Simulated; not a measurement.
# LiCaLa, a composed functional: a self-consistent calculation at fixed positions

Program: an electronic-structure code (development build), plane waves with its own PAW datasets. The cell is a known structure type with other elements put in, at an estimated volume. It was generated, and needn't be a real material.

## Input

Lengths are in Å, energies in eV and positions fractional. Keys for the starting density, mixing and convergence are left out.

```yaml
crystal:
  lattice:
    - [0.0, 5.4665, 0.0]
    - [5.4665, 0.0, 0.0]
    - [2.73325, 2.73325, -5.753853]
  atoms:
    - { symbol: Li, position: [0.0, 0.0, 0.0] }
    - { symbol: Ca, position: [0.25, 0.75, 0.5] }
    - { symbol: La, position: [0.5, 0.5, 0.0] }
kpoints:
  mp_grid: { grid: [2, 2, 2], shift: [0, 0, 0] }
magnetization:
  spin_polarized: false
scf:
  occupations: { method: fermi_dirac }
hamiltonian:
  pseudopotentials: { kind: paw }
  xc: { exchange: pbesol, correlation: pbesol, exx: { coeff: 0.106 } }
basis:
  ecutwfc: 420
```

## Result

The hybrid ran on the mesh above. Its free energy and density were then corrected to a 4×4×3 mesh, by adding the change that a PBEsol run showed between the two meshes.

- Free energy: -8170.8786 eV per cell, -2723.6262 eV per atom (its zero depends on the PAW datasets)
- Valence electrons: 24
- k-points at the start of the run: 4
- Spin: not polarised

Electrons near each atom are the smooth valence density's integral over a sphere (radii in Å: Li 1.40, Ca 1.40, La 1.40). The spheres may overlap, only waves up to 11 Å⁻¹ are summed, and the values aren't ionic charges.

| Atom | Electrons |
|---|---|
| Li 1 | 2.33 |
| Ca 2 | 8.24 |
| La 3 | 8.04 |

Long-wave Fourier components of the smooth valence density, as its integral over the cell times exp(-iG·r), in electrons:

| h k l | d, Å | Re | Im |
|---|---|---|---|
| 0 0 1 | 5.754 | 2.30 | 0.00 |
| 0 1 0 | 4.938 | -4.68 | 7.48 |
| 0 1 1 | 4.938 | -4.68 | -7.48 |
| 1 0 0 | 4.938 | -4.68 | -7.48 |
| 1 0 1 | 4.938 | -4.68 | 7.48 |
| 1 1 1 | 3.865 | 0.83 | 0.00 |
| 1 -1 0 | 3.865 | 0.83 | 0.00 |
| 1 1 0 | 3.209 | 11.9 | 0.00 |
| 1 1 2 | 3.209 | 11.9 | 0.00 |
| 1 -1 1 | 3.209 | 11.9 | 0.00 |
| 1 -1 -1 | 3.209 | 11.9 | 0.00 |
| 0 1 2 | 3.140 | -2.46 | 5.53 |
| 0 1 -1 | 3.140 | -2.45 | -5.53 |
| 1 0 2 | 3.140 | -2.46 | -5.53 |

This state isn't known to be the ground state.
